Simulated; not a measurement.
# PdCoO2, LDA: a self-consistent calculation at fixed positions

Program: an electronic-structure code (development build), plane waves with its own PAW datasets. The cell is strained, with displaced atoms. It was generated, and needn't be a real material.

## Input

Lengths are in Å, energies in eV and positions fractional. Keys for the starting density, mixing and convergence are left out.

```yaml
crystal:
  lattice:
    - [1.335402, 2.449571, -0.059532]
    - [-1.433301, 2.506093, -0.032751]
    - [-0.023471, -1.763503, 6.027895]
  atoms:
    - { symbol: Pd, position: [0.980566, 0.013637, 0.015891] }
    - { symbol: Co, position: [0.507676, 0.445356, 0.501989] }
    - { symbol: O, position: [0.026928, 0.19353, 0.358209] }
    - { symbol: O, position: [0.91772, 0.929589, 0.664561] }
kpoints:
  mp_grid: { grid: [8, 7, 3], shift: [0.5, 0.5, 0.5] }
magnetization:
  spin_polarized: false
scf:
  occupations: { method: fermi_dirac }
hamiltonian:
  pseudopotentials: { kind: paw }
  xc: lda
basis:
  ecutwfc: 420
```

## Result

- Free energy: -13015.0393 eV per cell, -3253.7598 eV per atom (its zero depends on the PAW datasets)
- Energy extrapolated to zero smearing: -13014.9890 eV per cell
- Valence electrons: 47
- k-points at the start of the run: 84
- Spin: not polarised

Electrons near each atom are the smooth valence density's integral over a sphere (radii in Å: Pd 1.40, Co 1.39, O 0.95). The spheres may overlap, only waves up to 11 Å⁻¹ are summed, and the values aren't ionic charges.

| Atom | Electrons |
|---|---|
| Pd 1 | 17.27 |
| Co 2 | 19.02 |
| O 3 | 5.84 |
| O 4 | 5.73 |

Long-wave Fourier components of the smooth valence density, as its integral over the cell times exp(-iG·r), in electrons:

| h k l | d, Å | Re | Im |
|---|---|---|---|
| 0 0 1 | 5.993 | -5.92 | -0.93 |
| 0 0 2 | 2.997 | 20.9 | -2.21 |
| 1 1 -1 | 2.465 | 2.83 | -2.64 |
| 0 1 0 | 2.435 | 3.69 | -6.45 |
| 0 1 -1 | 2.372 | 20.9 | 3.43 |
| 1 1 0 | 2.364 | 22.3 | 2.88 |
| 1 0 0 | 2.343 | 4.83 | 2.80 |
| 1 0 -1 | 2.316 | 17.7 | 1.15 |
| 1 1 -2 | 2.204 | 11.3 | 5.73 |
| 0 1 1 | 2.156 | 11.8 | 4.69 |
| 1 0 1 | 2.069 | 12.6 | -0.97 |
| 0 1 -2 | 2.030 | -6.98 | -1.28 |
| 1 0 -2 | 2.014 | -6.13 | 1.40 |
| 1 1 1 | 2.004 | -7.39 | -1.52 |

This state isn't known to be the ground state.
